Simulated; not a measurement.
# B3BiCl6, a composed functional: a self-consistent calculation at fixed positions

Program: an electronic-structure code (development build), plane waves with its own PAW datasets. The cell is a known structure type with other elements put in, at an estimated volume. It was generated, and needn't be a real material.

## Input

Lengths are in Å, energies in eV and positions fractional. Keys for the starting density, mixing and convergence are left out.

```yaml
crystal:
  lattice:
    - [4.625593, 3.245585, 0.0]
    - [4.625593, -3.245585, 0.0]
    - [2.278111, 0.0, -8.148285]
  atoms:
    - { symbol: B, position: [0.709, 0.291, 0.5] }
    - { symbol: B, position: [0.308, 0.196, 0.306] }
    - { symbol: B, position: [0.804, 0.692, 0.694] }
    - { symbol: Bi, position: [0.0, 0.0, 0.0] }
    - { symbol: Cl, position: [0.395, 0.313, 0.451] }
    - { symbol: Cl, position: [0.687, 0.605, 0.549] }
    - { symbol: Cl, position: [0.498, 0.086, 0.124] }
    - { symbol: Cl, position: [0.914, 0.502, 0.876] }
    - { symbol: Cl, position: [0.793, 0.023, 0.684] }
    - { symbol: Cl, position: [0.977, 0.207, 0.316] }
kpoints:
  mp_grid: { grid: [4, 4, 3], shift: [0.5, 0.5, 0.5] }
magnetization:
  spin_polarized: false
scf:
  occupations: { method: cold, width: 0.0114 }
  lower_state_search: "off"
hamiltonian:
  pseudopotentials: { kind: paw }
  xc:
    exchange: { pbe: { weight: 1.0, kappa: 1.177, mu: 0.2601 } }
    correlation: pbesol
basis:
  ecutwfc: 420
```

## Result

- Free energy: -19529.4426 eV per cell, -1952.9443 eV per atom (its zero depends on the PAW datasets)
- Energy extrapolated to zero smearing: -19529.4424 eV per cell
- Valence electrons: 66
- k-points at the start of the run: 16
- Spin: not polarised

Electrons near each atom are the smooth valence density's integral over a sphere (radii in Å: B 1.15, Bi 1.40, Cl 1.28). The spheres may overlap, only waves up to 11 Å⁻¹ are summed, and the values aren't ionic charges.

| Atom | Electrons |
|---|---|
| B 1 | 3.25 |
| B 2 | 3.44 |
| B 3 | 3.44 |
| Bi 4 | 12.82 |
| Cl 5 | 6.57 |
| Cl 6 | 6.57 |
| Cl 7 | 6.38 |
| Cl 8 | 6.38 |
| Cl 9 | 6.45 |
| Cl 10 | 6.45 |

Long-wave Fourier components of the smooth valence density, as its integral over the cell times exp(-iG·r), in electrons:

| h k l | d, Å | Re | Im |
|---|---|---|---|
| 0 0 1 | 8.148 | 1.09 | 0.00 |
| 0 1 0 | 5.246 | 10.9 | -12.6 |
| 1 0 0 | 5.246 | 10.9 | 12.6 |
| 0 1 1 | 4.769 | 2.51 | -1.40 |
| 1 0 1 | 4.769 | 2.51 | 1.40 |
| 1 1 0 | 4.455 | 1.55 | 0.00 |
| 1 1 1 | 4.445 | 3.17 | 0.00 |
| 0 1 -1 | 4.124 | 24.2 | 8.52 |
| 1 0 -1 | 4.124 | 24.2 | -8.52 |
| 0 0 2 | 4.074 | 10.7 | 0.00 |
| 1 1 -1 | 3.529 | 5.82 | 0.00 |
| 1 1 2 | 3.514 | 14.3 | 0.00 |
| 0 1 2 | 3.498 | 7.20 | -7.79 |
| 1 0 2 | 3.498 | 7.20 | 7.79 |

This state isn't known to be the ground state.
